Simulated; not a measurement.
# O8Lu2V2, PBE: a self-consistent calculation at fixed positions

Program: an electronic-structure code (development build), plane waves with its own PAW datasets. The cell is strained, with displaced atoms. It was generated, and needn't be a real material.

## Input

Lengths are in Å, energies in eV and positions fractional. Keys for the starting density, mixing and convergence are left out.

```yaml
crystal:
  lattice:
    - [-3.59894035, 3.58558422, 3.24387995]
    - [3.51181951, -3.45807925, 3.00082229]
    - [3.71776189, 3.57690079, -3.09948418]
  atoms:
    - { symbol: O, position: [0.54938443, 0.35885076, 0.19438935] }
    - { symbol: O, position: [0.09417814, 0.4018814, 0.30480865] }
    - { symbol: O, position: [0.15311207, 0.35161974, 0.8098315] }
    - { symbol: O, position: [0.09691513, 0.78674226, 0.68427862] }
    - { symbol: O, position: [0.21286946, 0.89763744, 0.31208137] }
    - { symbol: O, position: [0.65022069, 0.46320509, 0.80966114] }
    - { symbol: O, position: [0.58121493, 0.89788356, 0.68708443] }
    - { symbol: O, position: [0.64355751, 0.83397345, 0.18770947] }
    - { symbol: Lu, position: [0.00419284, 0.00678995, 0.00236435] }
    - { symbol: Lu, position: [0.74621343, 0.25091991, 0.50087723] }
    - { symbol: V, position: [0.50457334, 0.50408216, 0.99531102] }
    - { symbol: V, position: [0.2495515, 0.74943413, 0.49963215] }
kpoints:
  mp_grid: { grid: [4, 4, 4], shift: [0.0, 0.0, 0.0] }
magnetization:
  spin_polarized: false
scf:
  occupations: { method: fermi_dirac }
  lower_state_search: "off"
hamiltonian:
  pseudopotentials: { kind: paw }
  xc: pbe
basis:
  ecutwfc: 420
```

## Result

- Free energy: -39843.3242 eV per cell, -3320.2770 eV per atom (its zero depends on the PAW datasets)
- Energy extrapolated to zero smearing: -39843.3242 eV per cell
- Valence electrons: 124
- k-points at the start of the run: 36
- Spin: not polarised

Electrons near each atom are the smooth valence density's integral over a sphere (radii in Å: O 0.95, Lu 1.40, V 1.40). The spheres may overlap, only waves up to 11 Å⁻¹ are summed, and the values aren't ionic charges.

| Atom | Electrons |
|---|---|
| O 1 | 5.79 |
| O 2 | 5.77 |
| O 3 | 5.72 |
| O 4 | 5.76 |
| O 5 | 5.84 |
| O 6 | 5.79 |
| O 7 | 5.79 |
| O 8 | 5.81 |
| Lu 9 | 22.73 |
| Lu 10 | 22.75 |
| V 11 | 15.70 |
| V 12 | 15.89 |

Long-wave Fourier components of the smooth valence density, as its integral over the cell times exp(-iG·r), in electrons:

| h k l | d, Å | Re | Im |
|---|---|---|---|
| 0 0 1 | 5.172 | -0.28 | -0.05 |
| 1 -1 0 | 5.000 | -0.53 | -0.12 |
| 1 0 0 | 4.801 | 6.83 | 7.21 |
| 1 0 -1 | 4.790 | 7.74 | -6.81 |
| 0 1 0 | 4.657 | 6.42 | -7.46 |
| 0 1 -1 | 4.609 | 6.97 | 6.95 |
| 1 -1 -1 | 3.612 | 61.2 | 1.61 |
| 1 -1 1 | 3.578 | 61.0 | 1.05 |
| 1 1 -1 | 3.119 | 0.36 | -1.90 |
| 1 0 1 | 2.912 | 3.54 | -3.33 |
| 1 0 -2 | 2.904 | 2.55 | 3.57 |
| 0 1 1 | 2.888 | 2.71 | 2.03 |
| 2 -1 -1 | 2.886 | 2.17 | 3.62 |
| 2 -1 0 | 2.879 | 4.38 | -2.35 |

This state isn't known to be the ground state.
